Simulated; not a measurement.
# Eu2Zn4, r2SCAN: a self-consistent calculation at fixed positions

Program: an electronic-structure code (development build), plane waves with its own PAW datasets. The cell is a known structure type with other elements put in, then strained and with its atoms displaced. It was generated, and needn't be a real material.

## Input

Lengths are in Å, energies in eV and positions fractional. Keys for the starting density, mixing and convergence are left out.

```yaml
crystal:
  lattice:
    - [0.034363, 3.951328, 3.868988]
    - [4.12696, -0.07345, 3.9768]
    - [4.072579, 4.00476, -0.019069]
  atoms:
    - { symbol: Eu, position: [0.99283, 0.000177, 0.995204] }
    - { symbol: Eu, position: [0.238641, 0.241975, 0.258575] }
    - { symbol: Zn, position: [0.633409, 0.623719, 0.618256] }
    - { symbol: Zn, position: [0.124, 0.625619, 0.629104] }
    - { symbol: Zn, position: [0.614677, 0.638155, 0.138807] }
    - { symbol: Zn, position: [0.62996, 0.13015, 0.633803] }
kpoints:
  mp_grid: { grid: [4, 4, 4], shift: [0.0, 0.0, 0.5] }
magnetization:
  spin_polarized: true
scf:
  occupations: { method: fermi_dirac }
hamiltonian:
  pseudopotentials: { kind: paw }
  xc: r2scan
basis:
  ecutwfc: 500
```

## Result

- Free energy: -30864.7478 eV per cell, -5144.1246 eV per atom (its zero depends on the PAW datasets)
- Energy extrapolated to zero smearing: -30864.6608 eV per cell
- Valence electrons: 82
- k-points at the start of the run: 32
- Spin: collinear
- Total spin moment of the cell: about 14.5 μB

Electrons near each atom are the smooth valence density's integral over a sphere (radii in Å: Eu 1.40, Zn 1.40). The spheres may overlap, only waves up to 11 Å⁻¹ are summed, and the values aren't ionic charges. The spin moments are the program's own, from other spheres that don't overlap.

| Atom | Electrons | Spin moment, μB |
|---|---|---|
| Eu 1 | 14.82 | 6.86 |
| Eu 2 | 14.82 | 6.85 |
| Zn 3 | 11.17 | 0.01 |
| Zn 4 | 11.16 | 0.01 |
| Zn 5 | 11.15 | 0.00 |
| Zn 6 | 11.15 | 0.02 |

Long-wave Fourier components of the smooth valence density, as its integral over the cell times exp(-iG·r), in electrons:

| h k l | d, Å | Re | Im |
|---|---|---|---|
| 0 1 0 | 4.720 | -0.43 | 1.77 |
| 0 0 1 | 4.636 | -2.52 | 1.54 |
| 1 1 1 | 4.604 | -4.08 | 1.30 |
| 1 0 0 | 4.551 | -0.39 | 2.29 |
| 0 1 1 | 4.082 | 2.71 | 0.23 |
| 1 0 1 | 4.013 | -0.58 | 0.73 |
| 1 1 0 | 3.930 | 0.05 | -0.94 |
| 1 -1 0 | 2.868 | 18.4 | 1.25 |
| 1 2 1 | 2.863 | 18.4 | 1.22 |
| 1 1 2 | 2.855 | 18.5 | 0.50 |
| 0 1 -1 | 2.854 | 18.4 | 0.35 |
| 1 0 -1 | 2.800 | 18.1 | -0.80 |
| 2 1 1 | 2.764 | 17.7 | 1.38 |
| 0 2 1 | 2.475 | 17.6 | 19.8 |

This state isn't known to be the ground state.
